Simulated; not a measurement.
# K6AgSn, r2SCAN: a self-consistent calculation at fixed positions

Program: an electronic-structure code (development build), plane waves with its own PAW datasets. The cell is a known structure type with other elements put in, at an estimated volume. It was generated, and needn't be a real material.

## Input

Lengths are in Å, energies in eV and positions fractional. Keys for the starting density, mixing and convergence are left out.

```yaml
crystal:
  lattice:
    - [6.99024, 0.0, 0.0]
    - [-3.39713, 6.184455, 0.0]
    - [0.092429, -3.688211, 6.604541]
  atoms:
    - { symbol: K, position: [0.2508, 0.8537, 0.7367] }
    - { symbol: K, position: [0.7492, 0.1463, 0.2633] }
    - { symbol: K, position: [0.5758, 0.4399, 0.7232] }
    - { symbol: K, position: [0.4242, 0.5601, 0.2768] }
    - { symbol: K, position: [0.8644, 0.1243, 0.7376] }
    - { symbol: K, position: [0.1356, 0.8757, 0.2624] }
    - { symbol: Ag, position: [0.0, 0.0, 0.0] }
    - { symbol: Sn, position: [0.5, 0.0, 0.5] }
kpoints:
  mp_grid: { grid: [3, 4, 3], shift: [0.5, 0.5, 0.0] }
magnetization:
  spin_polarized: false
scf:
  occupations: { method: fermi_dirac }
  lower_state_search: "off"
hamiltonian:
  pseudopotentials: { kind: paw }
  xc: r2scan
basis:
  ecutwfc: 500
```

## Result

- Free energy: -22889.1790 eV per cell, -2861.1474 eV per atom (its zero depends on the PAW datasets)
- Energy extrapolated to zero smearing: -22889.1361 eV per cell
- Valence electrons: 87
- k-points at the start of the run: 18
- Spin: not polarised

Electrons near each atom are the smooth valence density's integral over a sphere (radii in Å: K 1.40, Ag 1.40, Sn 1.40). The spheres may overlap, only waves up to 11 Å⁻¹ are summed, and the values aren't ionic charges.

| Atom | Electrons |
|---|---|
| K 1 | 8.01 |
| K 2 | 8.01 |
| K 3 | 8.00 |
| K 4 | 8.00 |
| K 5 | 8.01 |
| K 6 | 8.01 |
| Ag 7 | 18.17 |
| Sn 8 | 12.79 |

Long-wave Fourier components of the smooth valence density, as its integral over the cell times exp(-iG·r), in electrons:

| h k l | d, Å | Re | Im |
|---|---|---|---|
| 0 0 1 | 6.604 | -0.17 | 0.00 |
| 1 0 0 | 5.934 | 1.35 | 0.00 |
| 1 -1 0 | 5.801 | 1.88 | 0.00 |
| 0 1 -1 | 5.785 | 1.57 | 0.00 |
| 0 1 0 | 5.400 | 34.2 | 0.00 |
| 1 -1 1 | 5.131 | 32.6 | 0.00 |
| 1 0 -1 | 5.087 | 32.4 | 0.00 |
| 1 0 1 | 3.953 | 23.8 | 0.00 |
| 1 -1 -1 | 3.855 | 20.2 | 0.00 |
| 0 1 -2 | 3.745 | 20.6 | 0.00 |
| 1 1 -1 | 3.568 | 12.7 | 0.00 |
| 1 -2 1 | 3.523 | 4.45 | 0.00 |
| 2 -1 0 | 3.494 | 4.82 | 0.00 |
| 0 1 1 | 3.439 | 8.21 | 0.00 |

This state isn't known to be the ground state.
